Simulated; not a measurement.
# Se2Sc2, a composed functional: a self-consistent calculation at fixed positions

Program: an electronic-structure code (development build), plane waves with its own PAW datasets. The cell is strained, with displaced atoms. It was generated, and needn't be a real material.

## Input

Lengths are in Å, energies in eV and positions fractional. Keys for the starting density, mixing and convergence are left out.

```yaml
crystal:
  lattice:
    - [-2.643428, -0.012359, 2.642886]
    - [2.623717, 0.046214, 2.623175]
    - [0.058574, 5.408786, 0.033855]
  atoms:
    - { symbol: Se, position: [0.006111, 0.049319, 0.488953] }
    - { symbol: Se, position: [0.518021, 0.578345, 0.982673] }
    - { symbol: Sc, position: [0.96267, 0.030972, 0.023198] }
    - { symbol: Sc, position: [0.532024, 0.494937, 0.492246] }
kpoints:
  mp_grid: { grid: [5, 5, 4], shift: [0.5, 0.5, 0.0] }
magnetization:
  spin_polarized: false
scf:
  occupations: { method: gaussian, width: 0.0399 }
  lower_state_search: "off"
hamiltonian:
  pseudopotentials: { kind: paw }
  xc: { exchange: rpbe, correlation: pbe }
basis:
  ecutwfc: 420
```

## Result

- Free energy: -15235.6345 eV per cell, -3808.9086 eV per atom (its zero depends on the PAW datasets)
- Energy extrapolated to zero smearing: -15235.6339 eV per cell
- Valence electrons: 54
- k-points at the start of the run: 51
- Spin: not polarised

Electrons near each atom are the smooth valence density's integral over a sphere (radii in Å: Se 1.40, Sc 1.40). The spheres may overlap, only waves up to 11 Å⁻¹ are summed, and the values aren't ionic charges.

| Atom | Electrons |
|---|---|
| Se 1 | 15.44 |
| Se 2 | 15.42 |
| Sc 3 | 9.84 |
| Sc 4 | 9.81 |

Long-wave Fourier components of the smooth valence density, as the integral over the cell of the density times exp(-iG·r), in electrons:

| h k l | d, Å | Re | Im |
|---|---|---|---|
| 0 0 1 | 5.407 | -0.13 | -1.21 |
| 1 0 0 | 3.738 | 0.01 | 4.21 |
| 0 1 0 | 3.709 | 0.75 | 0.37 |
| 0 1 1 | 3.094 | -8.52 | 5.21 |
| 1 0 -1 | 3.084 | -9.59 | 4.50 |
| 1 0 1 | 3.066 | -9.33 | -0.71 |
| 0 1 -1 | 3.024 | -6.45 | 9.95 |
| 0 0 2 | 2.704 | 31.3 | 2.47 |
| 1 -1 0 | 2.633 | 29.4 | 7.38 |
| 1 1 0 | 2.633 | 28.7 | -9.74 |
| 1 -1 -1 | 2.388 | -0.74 | 4.83 |
| 1 1 1 | 2.379 | -0.78 | -1.77 |
| 1 1 -1 | 2.355 | -1.42 | -0.22 |
| 1 -1 1 | 2.347 | -0.63 | 3.51 |

This state isn't known to be the ground state.
